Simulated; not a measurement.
# TeC2Dy2, r2SCAN: a self-consistent calculation at fixed positions

Program: an electronic-structure code (development build), plane waves with its own PAW datasets. The cell is a known structure type with other elements put in, at an estimated volume. It was generated, and needn't be a real material.

## Input

Lengths are in Å, energies in eV and positions fractional. Keys for the starting density, mixing and convergence are left out.

```yaml
crystal:
  lattice:
    - [0.0, 3.884752, 0.0]
    - [3.884752, 0.0, 0.0]
    - [1.942376, 1.942376, -6.140412]
  atoms:
    - { symbol: Te, position: [0.0, 0.0, 0.0] }
    - { symbol: C, position: [0.25, 0.75, 0.5] }
    - { symbol: C, position: [0.75, 0.25, 0.5] }
    - { symbol: Dy, position: [0.33839, 0.33839, 0.32322] }
    - { symbol: Dy, position: [0.66161, 0.66161, 0.67678] }
kpoints:
  mp_grid: { grid: [5, 5, 3], shift: [0.5, 0.5, 0.0] }
magnetization:
  spin_polarized: false
scf:
  occupations: { method: gaussian, width: 0.2191 }
  lower_state_search: standard
hamiltonian:
  pseudopotentials: { kind: paw }
  xc: r2scan
basis:
  ecutwfc: 500
```

## Result

- Free energy: -28724.4848 eV per cell, -5744.8970 eV per atom (its zero depends on the PAW datasets)
- Energy extrapolated to zero smearing: -28724.3704 eV per cell
- Valence electrons: 64
- k-points at the start of the run: 24
- Spin: not polarised

Electrons near each atom are the smooth valence density's integral over a sphere (radii in Å: Te 1.40, C 1.06, Dy 1.40). The spheres may overlap, only waves up to 11 Å⁻¹ are summed, and the values aren't ionic charges.

| Atom | Electrons |
|---|---|
| Te 1 | 14.10 |
| C 2 | 3.74 |
| C 3 | 3.74 |
| Dy 4 | 18.26 |
| Dy 5 | 18.26 |

Long-wave Fourier components of the smooth valence density, as its integral over the cell times exp(-iG·r), in electrons:

| h k l | d, Å | Re | Im |
|---|---|---|---|
| 0 0 1 | 6.140 | -8.93 | 0.00 |
| 0 1 0 | 3.704 | -4.01 | 0.00 |
| 0 1 1 | 3.704 | -4.05 | 0.00 |
| 1 0 0 | 3.704 | -4.01 | 0.00 |
| 1 0 1 | 3.704 | -4.05 | 0.00 |
| 0 0 2 | 3.070 | -1.02 | 0.00 |
| 0 1 2 | 2.818 | 32.8 | 0.00 |
| 0 1 -1 | 2.818 | 32.8 | 0.00 |
| 1 0 2 | 2.818 | 32.8 | 0.00 |
| 1 0 -1 | 2.818 | 32.8 | 0.00 |
| 1 1 1 | 2.747 | 27.8 | 0.00 |
| 1 -1 0 | 2.747 | 27.8 | 0.00 |
| 1 1 0 | 2.507 | 1.88 | 0.00 |
| 1 1 2 | 2.507 | 1.96 | 0.00 |

This state isn't known to be the ground state.
